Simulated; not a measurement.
# ThB6, HSE06: a self-consistent calculation at fixed positions

Program: an electronic-structure code (development build), plane waves with its own PAW datasets. The cell is strained, with displaced atoms. It was generated, and needn't be a real material.

## Input

Lengths are in Å, energies in eV and positions fractional. Keys for the starting density, mixing and convergence are left out.

```yaml
crystal:
  lattice:
    - [4.163956, 0.084777, -0.077684]
    - [0.084777, 4.207659, 0.064766]
    - [-0.077684, 0.064766, 4.185793]
  atoms:
    - { symbol: Th, position: [0.501999, 0.475521, 0.501985] }
    - { symbol: B, position: [0.288955, 0.023717, 0.984462] }
    - { symbol: B, position: [0.997606, 0.299705, 0.998858] }
    - { symbol: B, position: [0.707022, 0.996643, 0.992319] }
    - { symbol: B, position: [0.997705, 0.706696, 0.011589] }
    - { symbol: B, position: [0.014273, 0.989619, 0.298478] }
    - { symbol: B, position: [0.011373, 0.984284, 0.708802] }
kpoints:
  mp_grid: { grid: [3, 3, 3], shift: [0, 0, 0] }
magnetization:
  spin_polarized: false
scf:
  occupations: { method: cold, width: 0.0186 }
hamiltonian:
  pseudopotentials: { kind: paw }
  xc: hse06
basis:
  ecutwfc: 420
```

## Result

The hybrid ran on the mesh above. Its free energy and density were then corrected to a 4×4×4 mesh, by adding the change that a PBE run showed between the two meshes.

- Free energy: -14174.8161 eV per cell, -2024.9737 eV per atom (its zero depends on the PAW datasets)
- Valence electrons: 30
- k-points at the start of the run: 14
- Spin: not polarised

Electrons near each atom are the smooth valence density's integral over a sphere (radii in Å: Th 1.40, B 1.15). The spheres may overlap, only waves up to 11 Å⁻¹ are summed, and the values aren't ionic charges.

| Atom | Electrons |
|---|---|
| Th 1 | 8.41 |
| B 2 | 3.67 |
| B 3 | 3.56 |
| B 4 | 3.54 |
| B 5 | 3.63 |
| B 6 | 3.53 |
| B 7 | 3.66 |

Long-wave Fourier components of the smooth valence density, as its integral over the cell times exp(-iG·r), in electrons:

| h k l | d, Å | Re | Im |
|---|---|---|---|
| 0 1 0 | 4.204 | 0.70 | -0.90 |
| 0 0 1 | 4.182 | 0.70 | 0.28 |
| 1 0 0 | 4.159 | 0.79 | -0.21 |
| 1 1 0 | 3.020 | 4.81 | 0.62 |
| 0 1 1 | 3.013 | 5.00 | 0.58 |
| 1 0 -1 | 3.007 | 5.02 | 0.24 |
| 0 1 -1 | 2.918 | 4.51 | 0.11 |
| 1 -1 0 | 2.897 | 4.78 | -1.13 |
| 1 0 1 | 2.894 | 4.70 | -0.12 |
| 1 1 -1 | 2.454 | -4.16 | -0.30 |
| 1 1 1 | 2.443 | -3.95 | -0.26 |
| 1 -1 -1 | 2.438 | -3.62 | 0.34 |
| 1 -1 1 | 2.329 | -3.07 | 0.37 |
| 0 2 0 | 2.102 | 2.73 | 0.50 |

This state isn't known to be the ground state.
